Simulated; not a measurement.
# BNF, B3LYP: a self-consistent calculation at fixed positions

Program: an electronic-structure code (development build), plane waves with its own PAW datasets. The system is an isolated atom, molecule or cluster in a periodic box.

## Input

Lengths are in Å, energies in eV and positions fractional. Keys for the starting density, mixing and convergence are left out.

```yaml
crystal:
  lattice:
    - [12.741901, 0.0, 0.0]
    - [0.0, 12.741901, 0.0]
    - [0.0, 0.0, 12.741901]
  atoms:
    - { symbol: B, position: [0.5, 0.5, 0.5] }
    - { symbol: "N", position: [0.5, 0.5, 0.604190956] }
    - { symbol: F, position: [0.5, 0.5, 0.392988821] }
kpoints:
  mp_grid: { grid: [1, 1, 1], shift: [0, 0, 0] }
magnetization:
  spin_polarized: false
scf:
  occupations: { method: fermi_dirac }
hamiltonian:
  pseudopotentials: { kind: paw }
  xc: b3lyp
basis:
  ecutwfc: 420
```

## Result

- Free energy: -1349.8147 eV per cell, -449.9382 eV per atom (its zero depends on the PAW datasets)
- Valence electrons: 15
- Spin: not polarised

Electrons near each atom are the smooth valence density's integral over a sphere (radii in Å: B 1.15, N 1.02, F 0.96). The spheres may overlap, only waves up to 11 Å⁻¹ are summed, and the values aren't ionic charges.

| Atom | Electrons |
|---|---|
| B 1 | 4.26 |
| N 2 | 4.75 |
| F 3 | 6.78 |

Long-wave Fourier components of the smooth valence density, as its integral over the cell times exp(-iG·r), in electrons:

| h k l | d, Å | Re | Im |
|---|---|---|---|
| 0 0 1 | 12.742 | -12.0 | -1.15 |
| 0 1 0 | 12.742 | -14.6 | 0.00 |
| 1 0 0 | 12.742 | -14.6 | 0.00 |
| 0 1 1 | 9.010 | 11.7 | 1.17 |
| 0 1 -1 | 9.010 | 11.7 | -1.17 |
| 1 0 1 | 9.010 | 11.7 | 1.17 |
| 1 0 -1 | 9.010 | 11.7 | -1.17 |
| 1 1 0 | 9.010 | 14.3 | 0.00 |
| 1 -1 0 | 9.010 | 14.3 | 0.00 |
| 1 1 1 | 7.356 | -11.4 | -1.19 |
| 1 1 -1 | 7.356 | -11.4 | 1.19 |
| 1 -1 1 | 7.356 | -11.4 | -1.19 |
| 1 -1 -1 | 7.356 | -11.4 | 1.19 |
| 0 0 2 | 6.371 | 4.72 | 1.83 |

This state isn't known to be the ground state.
